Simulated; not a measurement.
# AlRu3, PBE: a self-consistent calculation at fixed positions

Program: an electronic-structure code (development build), plane waves with its own PAW datasets. The cell is a known structure type with other elements put in, at an estimated volume. It was generated, and needn't be a real material.

## Input

Lengths are in Å, energies in eV and positions fractional. Keys for the starting density, mixing and convergence are left out.

```yaml
crystal:
  lattice:
    - [0.0, 3.841857, 0.0]
    - [3.841857, 0.0, 0.0]
    - [1.920929, 1.920929, -3.473517]
  atoms:
    - { symbol: Al, position: [0.0, 0.0, 0.0] }
    - { symbol: Ru, position: [0.75, 0.25, 0.5] }
    - { symbol: Ru, position: [0.25, 0.75, 0.5] }
    - { symbol: Ru, position: [0.5, 0.5, 0.0] }
kpoints:
  mp_grid: { grid: [5, 5, 5], shift: [0.0, 0.0, 0.0] }
magnetization:
  spin_polarized: false
scf:
  occupations: { method: fermi_dirac, width: 0.0147 }
  lower_state_search: "off"
hamiltonian:
  pseudopotentials: { kind: paw }
  xc: pbe
basis:
  ecutwfc: 420
```

## Result

- Free energy: -18173.5285 eV per cell, -4543.3821 eV per atom (its zero depends on the PAW datasets)
- Energy extrapolated to zero smearing: -18173.5258 eV per cell
- Valence electrons: 51
- k-points at the start of the run: 18
- Spin: not polarised

Electrons near each atom are the smooth valence density's integral over a sphere (radii in Å: Al 1.40, Ru 1.40). The spheres may overlap, only waves up to 11 Å⁻¹ are summed, and the values aren't ionic charges.

| Atom | Electrons |
|---|---|
| Al 1 | 2.85 |
| Ru 2 | 15.59 |
| Ru 3 | 15.59 |
| Ru 4 | 15.59 |

Long-wave Fourier components of the smooth valence density, as its integral over the cell times exp(-iG·r), in electrons:

| h k l | d, Å | Re | Im |
|---|---|---|---|
| 0 0 1 | 3.474 | -10.0 | 0.00 |
| 0 1 0 | 3.362 | -9.78 | 0.00 |
| 0 1 1 | 3.362 | -9.78 | 0.00 |
| 1 0 0 | 3.362 | -9.78 | 0.00 |
| 1 0 1 | 3.362 | -9.78 | 0.00 |
| 1 1 1 | 2.717 | -8.47 | 0.00 |
| 1 -1 0 | 2.717 | -8.47 | 0.00 |
| 1 1 0 | 2.140 | 19.1 | 0.00 |
| 1 -1 1 | 2.140 | 19.1 | 0.00 |
| 1 -1 -1 | 2.140 | 19.1 | 0.00 |
| 1 1 2 | 2.140 | 19.1 | 0.00 |
| 0 1 -1 | 1.983 | -5.79 | 0.00 |
| 1 0 -1 | 1.983 | -5.79 | 0.00 |
| 0 1 2 | 1.983 | -5.79 | 0.00 |

This state isn't known to be the ground state.
